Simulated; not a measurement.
# Ti4I4As4, BLYP: a self-consistent calculation at fixed positions

Program: an electronic-structure code (development build), plane waves with its own PAW datasets. The cell is a known structure type with other elements put in, at an estimated volume. It was generated, and needn't be a real material.

## Input

Lengths are in Å, energies in eV and positions fractional. Keys for the starting density, mixing and convergence are left out.

```yaml
crystal:
  lattice:
    - [7.424703, 0.0, 0.0]
    - [0.0, 4.416831, 0.0]
    - [0.0, 0.0, 8.483259]
  atoms:
    - { symbol: Ti, position: [0.02493, 0.25, 0.67299] }
    - { symbol: Ti, position: [0.47507, 0.75, 0.17299] }
    - { symbol: Ti, position: [0.52493, 0.25, 0.82701] }
    - { symbol: Ti, position: [0.97507, 0.75, 0.32701] }
    - { symbol: I, position: [0.14738, 0.25, 0.06272] }
    - { symbol: I, position: [0.35262, 0.75, 0.56272] }
    - { symbol: I, position: [0.64738, 0.25, 0.43728] }
    - { symbol: I, position: [0.85262, 0.75, 0.93728] }
    - { symbol: As, position: [0.27439, 0.25, 0.37711] }
    - { symbol: As, position: [0.22561, 0.75, 0.87711] }
    - { symbol: As, position: [0.77439, 0.25, 0.12289] }
    - { symbol: As, position: [0.72561, 0.75, 0.62289] }
kpoints:
  mp_grid: { grid: [3, 4, 2], shift: [0.5, 0.0, 0.0] }
magnetization:
  spin_polarized: false
scf:
  occupations: { method: fermi_dirac }
  lower_state_search: "off"
hamiltonian:
  pseudopotentials: { kind: paw }
  xc: blyp
basis:
  ecutwfc: 420
```

## Result

- Free energy: -59600.3803 eV per cell, -4966.6984 eV per atom (its zero depends on the PAW datasets)
- Energy extrapolated to zero smearing: -59600.0772 eV per cell
- Valence electrons: 176
- k-points at the start of the run: 12
- Spin: not polarised

Electrons near each atom are the smooth valence density's integral over a sphere (radii in Å: Ti 1.40, I 1.40, As 1.40). The spheres may overlap, only waves up to 11 Å⁻¹ are summed, and the values aren't ionic charges.

| Atom | Electrons |
|---|---|
| Ti 1 | 10.48 |
| Ti 2 | 10.48 |
| Ti 3 | 10.48 |
| Ti 4 | 10.48 |
| I 5 | 15.20 |
| I 6 | 15.20 |
| I 7 | 15.20 |
| I 8 | 15.20 |
| As 9 | 14.07 |
| As 10 | 14.07 |
| As 11 | 14.07 |
| As 12 | 14.07 |

Long-wave Fourier components of the smooth valence density, as its integral over the cell times exp(-iG·r), in electrons:

| h k l | d, Å | Re | Im |
|---|---|---|---|
| 1 0 1 | 5.587 | 18.9 | 0.00 |
| 1 0 -1 | 5.587 | 18.9 | 0.00 |
| 0 0 2 | 4.242 | 16.8 | 0.00 |
| 0 1 1 | 3.918 | -20.7 | 0.00 |
| 0 1 -1 | 3.918 | 20.7 | 0.00 |
| 2 0 0 | 3.712 | -24.6 | 0.00 |
| 1 0 2 | 3.683 | 13.9 | 0.00 |
| 1 0 -2 | 3.683 | -13.9 | 0.00 |
| 1 1 1 | 3.465 | 0.09 | 0.00 |
| 1 1 -1 | 3.465 | 0.09 | 0.00 |
| 1 -1 1 | 3.465 | -0.09 | 0.00 |
| 1 -1 -1 | 3.465 | -0.09 | 0.00 |
| 2 0 1 | 3.401 | 1.33 | 0.00 |
| 2 0 -1 | 3.401 | -1.33 | 0.00 |

This state isn't known to be the ground state.
